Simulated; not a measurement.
# Si2Be2Na, r2SCAN: a self-consistent calculation at fixed positions

Program: an electronic-structure code (development build), plane waves with its own PAW datasets. The cell is a known structure type with other elements put in, at an estimated volume, with no exact symmetry. It was generated, and needn't be a real material.

## Input

Lengths are in Å, energies in eV and positions fractional. Keys for the starting density, mixing and convergence are left out.

```yaml
crystal:
  lattice:
    - [0.01881896, 3.91101334, 0.08055886]
    - [3.74585416, 0.01881896, -0.05248524]
    - [1.95280242, 1.85676077, -5.10539795]
  atoms:
    - { symbol: Si, position: [0.406695, 0.381914, 0.210905] }
    - { symbol: Si, position: [0.63029, 0.641214, 0.781229] }
    - { symbol: Be, position: [0.786341, 0.271087, 0.492931] }
    - { symbol: Be, position: [0.283014, 0.741066, 0.476411] }
    - { symbol: Na, position: [0.998906, 0.931152, 0.007974] }
kpoints:
  mp_grid: { grid: [5, 5, 4], shift: [0.5, 0.0, 0.0] }
magnetization:
  spin_polarized: false
scf:
  occupations: { method: fermi_dirac }
  lower_state_search: "off"
hamiltonian:
  pseudopotentials: { kind: paw }
  xc: r2scan
basis:
  ecutwfc: 500
```

## Result

- Free energy: -2952.5195 eV per cell, -590.5039 eV per atom (its zero depends on the PAW datasets)
- Energy extrapolated to zero smearing: -2952.5064 eV per cell
- Valence electrons: 21
- k-points at the start of the run: 51
- Spin: not polarised

Electrons near each atom are the smooth valence density's integral over a sphere (radii in Å: Si 1.40, Be 1.31, Na 1.40). The spheres may overlap, only waves up to 11 Å⁻¹ are summed, and the values aren't ionic charges.

| Atom | Electrons |
|---|---|
| Si 1 | 3.59 |
| Si 2 | 3.49 |
| Be 3 | 1.81 |
| Be 4 | 1.82 |
| Na 5 | 8.47 |

Long-wave Fourier components of the smooth valence density, as its integral over the cell times exp(-iG·r), in electrons:

| h k l | d, Å | Re | Im |
|---|---|---|---|
| 0 0 1 | 5.115 | 6.40 | -0.63 |
| 1 0 0 | 3.703 | 4.52 | 0.35 |
| 1 0 1 | 3.601 | 4.36 | -0.03 |
| 0 1 1 | 3.549 | 4.02 | 2.83 |
| 0 1 0 | 3.485 | 4.11 | 3.13 |
| 1 1 1 | 2.718 | 6.58 | 2.29 |
| 1 -1 0 | 2.689 | 6.46 | -2.52 |
| 1 0 -1 | 2.624 | 6.96 | 0.24 |
| 0 0 2 | 2.557 | 5.55 | -0.56 |
| 0 1 2 | 2.557 | 6.08 | 1.99 |
| 1 0 2 | 2.518 | 6.66 | -0.58 |
| 0 1 -1 | 2.487 | 5.96 | 2.76 |
| 1 -1 -1 | 2.430 | 6.37 | -2.36 |
| 1 1 0 | 2.409 | 5.91 | 2.43 |

This state isn't known to be the ground state.
